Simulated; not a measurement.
# TlGa2Cl4, PBE: a self-consistent calculation at fixed positions

Program: an electronic-structure code (development build), plane waves with its own PAW datasets. The cell is a known structure type with other elements put in, then strained and with its atoms displaced. It was generated, and needn't be a real material.

## Input

Lengths are in Å, energies in eV and positions fractional. Keys for the starting density, mixing and convergence are left out.

```yaml
crystal:
  lattice:
    - [-0.074868, 5.753356, 0.003907]
    - [5.891649, -0.074868, -0.129252]
    - [3.028472, 2.835614, -5.429581]
  atoms:
    - { symbol: Tl, position: [0.025584, 0.026657, 0.00076] }
    - { symbol: Ga, position: [0.473434, 0.4792, 0.02019] }
    - { symbol: Ga, position: [0.735741, 0.249493, 0.523261] }
    - { symbol: Cl, position: [0.369052, 0.416643, 0.778382] }
    - { symbol: Cl, position: [0.572035, 0.11628, 0.27918] }
    - { symbol: Cl, position: [0.818259, 0.85326, 0.787482] }
    - { symbol: Cl, position: [0.161065, 0.612992, 0.237687] }
kpoints:
  mp_grid: { grid: [4, 4, 4], shift: [0.0, 0.0, 0.5] }
magnetization:
  spin_polarized: false
scf:
  occupations: { method: fermi_dirac }
  lower_state_search: "off"
hamiltonian:
  pseudopotentials: { kind: paw }
  xc: pbe
basis:
  ecutwfc: 420
```

## Result

- Free energy: -23329.7209 eV per cell, -3332.8173 eV per atom (its zero depends on the PAW datasets)
- Energy extrapolated to zero smearing: -23329.6833 eV per cell
- Valence electrons: 67
- k-points at the start of the run: 32
- Spin: not polarised

Electrons near each atom are the smooth valence density's integral over a sphere (radii in Å: Tl 1.40, Ga 1.40, Cl 1.28). The spheres may overlap, only waves up to 11 Å⁻¹ are summed, and the values aren't ionic charges.

| Atom | Electrons |
|---|---|
| Tl 1 | 11.45 |
| Ga 2 | 12.37 |
| Ga 3 | 11.84 |
| Cl 4 | 6.42 |
| Cl 5 | 6.25 |
| Cl 6 | 6.31 |
| Cl 7 | 6.33 |

Long-wave Fourier components of the smooth valence density, as its integral over the cell times exp(-iG·r), in electrons:

| h k l | d, Å | Re | Im |
|---|---|---|---|
| 0 0 1 | 5.363 | 12.0 | -0.01 |
| 0 1 1 | 5.259 | -2.23 | 9.46 |
| 1 0 0 | 5.070 | -5.45 | 6.37 |
| 1 0 1 | 5.068 | -3.86 | -12.9 |
| 0 1 0 | 5.066 | -2.46 | -12.6 |
| 1 -1 0 | 4.168 | 9.12 | 2.11 |
| 1 1 1 | 4.062 | 8.71 | 0.69 |
| 1 -1 -1 | 3.342 | 30.4 | -10.7 |
| 1 1 2 | 3.286 | 23.9 | -19.2 |
| 1 -1 1 | 3.241 | 26.4 | 14.1 |
| 1 1 0 | 3.192 | 23.4 | 15.7 |
| 0 1 2 | 3.118 | -2.86 | -8.71 |
| 1 0 -1 | 3.037 | 3.11 | -13.1 |
| 1 0 2 | 3.036 | 0.28 | 7.96 |

This state isn't known to be the ground state.
